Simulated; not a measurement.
# Y, PBE: a self-consistent calculation at fixed positions

Program: an electronic-structure code (development build), plane waves with its own PAW datasets. The cell is a known structure type with other elements put in, then strained and with its atoms displaced. It was generated, and needn't be a real material.

## Input

Lengths are in Å, energies in eV and positions fractional. Keys for the starting density, mixing and convergence are left out.

```yaml
crystal:
  lattice:
    - [-0.013215, 2.531521, 2.551684]
    - [2.453561, 0.041057, 2.497411]
    - [2.444189, 2.467877, 0.050429]
  atoms:
    - { symbol: "Y", position: [0.96896, 0.003157, 0.991301] }
kpoints:
  mp_grid: { grid: [6, 6, 6], shift: [0.0, 0.5, 0.5] }
magnetization:
  spin_polarized: false
scf:
  occupations: { method: fermi_dirac }
  lower_state_search: "off"
hamiltonian:
  pseudopotentials: { kind: paw }
  xc: pbe
basis:
  ecutwfc: 420
```

## Result

- Free energy: -3848.6405 eV per cell, -3848.6405 eV per atom (its zero depends on the PAW datasets)
- Energy extrapolated to zero smearing: -3848.6150 eV per cell
- Valence electrons: 11
- k-points at the start of the run: 108
- Spin: not polarised

Electrons near each atom are the smooth valence density's integral over a sphere (radii in Å: Y 1.40). The spheres may overlap, only waves up to 11 Å⁻¹ are summed, and the values aren't ionic charges.

| Atom | Electrons |
|---|---|
| Y 1 | 8.92 |

Long-wave Fourier components of the smooth valence density, as its integral over the cell times exp(-iG·r), in electrons:

| h k l | d, Å | Re | Im |
|---|---|---|---|
| 1 0 0 | 2.911 | 4.91 | 0.97 |
| 1 1 1 | 2.890 | 4.84 | 1.13 |
| 0 1 0 | 2.828 | 4.84 | -0.10 |
| 0 0 1 | 2.814 | 4.80 | 0.26 |
| 1 1 0 | 2.498 | 4.10 | 0.72 |
| 1 0 1 | 2.478 | 3.99 | 1.02 |
| 0 1 1 | 2.455 | 4.08 | 0.14 |
| 2 1 1 | 1.797 | 2.09 | 0.95 |
| 1 0 -1 | 1.752 | 2.11 | 0.30 |
| 1 -1 0 | 1.752 | 2.08 | 0.45 |
| 1 2 1 | 1.750 | 2.07 | 0.44 |
| 1 1 2 | 1.736 | 1.99 | 0.58 |
| 0 1 -1 | 1.723 | 2.02 | -0.15 |
| 2 1 0 | 1.522 | 1.22 | 0.47 |

This state isn't known to be the ground state.
